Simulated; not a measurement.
# Mn2Cr2F10, a composed functional: a self-consistent calculation at fixed positions

Program: an electronic-structure code (development build), plane waves with its own PAW datasets. The cell is disordered. It was generated, and needn't be a real material.

## Input

Lengths are in Å, energies in eV and positions fractional. Keys for the starting density, mixing and convergence are left out.

```yaml
crystal:
  lattice:
    - [6.535612, 0.469015, -0.954061]
    - [-0.753223, 5.74008, -0.355852]
    - [-0.420024, 1.331527, 4.927657]
  atoms:
    - { symbol: Mn, position: [0.377987, 0.991316, 0.929514] }
    - { symbol: Mn, position: [0.930449, 0.921981, 0.429217] }
    - { symbol: Cr, position: [0.588971, 0.362318, 0.271324] }
    - { symbol: Cr, position: [0.145133, 0.552775, 0.210091] }
    - { symbol: F, position: [0.981097, 0.258465, 0.934026] }
    - { symbol: F, position: [0.712392, 0.767401, 0.03635] }
    - { symbol: F, position: [0.972788, 0.928636, 0.945073] }
    - { symbol: F, position: [0.637816, 0.66679, 0.569752] }
    - { symbol: F, position: [0.505116, 0.40312, 0.758385] }
    - { symbol: F, position: [0.797199, 0.508337, 0.907433] }
    - { symbol: F, position: [0.361951, 0.727975, 0.588765] }
    - { symbol: F, position: [0.098867, 0.257785, 0.625932] }
    - { symbol: F, position: [0.753882, 0.120257, 0.722648] }
    - { symbol: F, position: [0.130862, 0.562203, 0.711074] }
kpoints:
  mp_grid: { grid: [3, 3, 4], shift: [0.0, 0.5, 0.0] }
magnetization:
  spin_polarized: false
scf:
  occupations: { method: fermi_dirac, width: 0.038 }
  lower_state_search: "off"
hamiltonian:
  pseudopotentials: { kind: paw }
  xc: { exchange: { rpbe: 0.2, rpw86: 0.8 }, correlation: pbe }
basis:
  ecutwfc: 420
```

## Result

- Free energy: -22740.5875 eV per cell, -1624.3277 eV per atom (its zero depends on the PAW datasets)
- Energy extrapolated to zero smearing: -22740.4754 eV per cell
- Valence electrons: 128
- k-points at the start of the run: 19
- Spin: not polarised

Electrons near each atom are the smooth valence density's integral over a sphere (radii in Å: Mn 1.40, Cr 1.40, F 0.96). The spheres may overlap, only waves up to 11 Å⁻¹ are summed, and the values aren't ionic charges.

| Atom | Electrons |
|---|---|
| Mn 1 | 13.51 |
| Mn 2 | 13.50 |
| Cr 3 | 12.41 |
| Cr 4 | 12.45 |
| F 5 | 6.53 |
| F 6 | 6.56 |
| F 7 | 6.57 |
| F 8 | 6.53 |
| F 9 | 6.57 |
| F 10 | 6.52 |
| F 11 | 6.54 |
| F 12 | 6.57 |
| F 13 | 6.56 |
| F 14 | 6.56 |

Long-wave Fourier components of the smooth valence density, as its integral over the cell times exp(-iG·r), in electrons:

| h k l | d, Å | Re | Im |
|---|---|---|---|
| 1 0 0 | 6.486 | 7.85 | 5.97 |
| 0 1 0 | 5.672 | -5.96 | 4.70 |
| 0 0 1 | 4.912 | 6.76 | 13.7 |
| 1 0 -1 | 4.346 | -3.03 | 1.64 |
| 1 -1 0 | 4.286 | 5.03 | 1.61 |
| 1 1 0 | 4.254 | 9.75 | 5.10 |
| 0 1 1 | 4.155 | 8.58 | 2.50 |
| 1 -1 -1 | 3.806 | -4.35 | -8.33 |
| 1 0 1 | 3.592 | 0.57 | -1.97 |
| 0 1 -1 | 3.388 | -0.47 | -11.4 |
| 1 1 1 | 3.255 | 0.87 | -15.5 |
| 2 0 0 | 3.243 | 9.69 | -6.31 |
| 1 1 -1 | 3.178 | -33.6 | -7.07 |
| 2 0 -1 | 2.988 | 8.86 | 11.1 |

This state isn't known to be the ground state.
